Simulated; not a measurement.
# Mn3ZnS, r2SCAN0: a self-consistent calculation at fixed positions

Program: an electronic-structure code (development build), plane waves with its own PAW datasets. The cell is a known structure type with other elements put in, at an estimated volume. It was generated, and needn't be a real material.

## Input

Lengths are in Å, energies in eV and positions fractional. Keys for the starting density, mixing and convergence are left out.

```yaml
crystal:
  lattice:
    - [4.12862172, 0.0, 0.0]
    - [0.0, 4.12862172, 0.0]
    - [0.0, 0.0, 4.12862172]
  atoms:
    - { symbol: Mn, position: [0.0, 0.5, 0.5], spin: 4.5 }
    - { symbol: Mn, position: [0.5, 0.0, 0.5], spin: 4.5 }
    - { symbol: Mn, position: [0.5, 0.5, 0.0], spin: 4.5 }
    - { symbol: Zn, position: [0.0, 0.0, 0.0] }
    - { symbol: S, position: [0.5, 0.5, 0.5] }
kpoints:
  mp_grid: { grid: [4, 4, 4], shift: [0, 0, 0] }
magnetization:
  spin_polarized: true
scf:
  occupations: { method: gaussian, width: 0.1509 }
hamiltonian:
  pseudopotentials: { kind: paw }
  xc: r2scan0
basis:
  ecutwfc: 500
```

## Result

- Free energy: -15936.1097 eV per cell, -3187.2219 eV per atom (its zero depends on the PAW datasets)
- Energy extrapolated to zero smearing: -15936.1095 eV per cell
- Valence electrons: 63
- k-points at the start of the run: 10
- Spin: collinear
- Total spin moment of the cell: about 3.5 μB

Electrons near each atom are the smooth valence density's integral over a sphere (radii in Å: Mn 1.40, Zn 1.40, S 1.32). The spheres may overlap, only waves up to 11 Å⁻¹ are summed, and the values aren't ionic charges. The spin moments are the program's own, from other spheres that don't overlap.

| Atom | Electrons | Spin moment, μB |
|---|---|---|
| Mn 1 | 14.92 | 3.41 |
| Mn 2 | 14.92 | 3.41 |
| Mn 3 | 14.92 | -3.41 |
| Zn 4 | 11.22 | -0.07 |
| S 5 | 6.90 | -0.03 |

Long-wave Fourier components of the smooth valence density, as its integral over the cell times exp(-iG·r), in electrons:

| h k l | d, Å | Re | Im |
|---|---|---|---|
| 0 0 1 | 4.129 | -6.19 | 0.00 |
| 0 1 0 | 4.129 | -6.18 | 0.00 |
| 1 0 0 | 4.129 | -6.18 | 0.00 |
| 0 1 1 | 2.919 | 0.67 | 0.00 |
| 0 1 -1 | 2.919 | 0.67 | 0.00 |
| 1 0 1 | 2.919 | 0.67 | 0.00 |
| 1 0 -1 | 2.919 | 0.67 | 0.00 |
| 1 1 0 | 2.919 | 0.65 | 0.00 |
| 1 -1 0 | 2.919 | 0.65 | 0.00 |
| 1 1 1 | 2.384 | 32.1 | 0.00 |
| 1 1 -1 | 2.384 | 32.1 | 0.00 |
| 1 -1 1 | 2.384 | 32.1 | 0.00 |
| 1 -1 -1 | 2.384 | 32.1 | 0.00 |
| 0 0 2 | 2.064 | 31.0 | 0.00 |

This state isn't known to be the ground state.
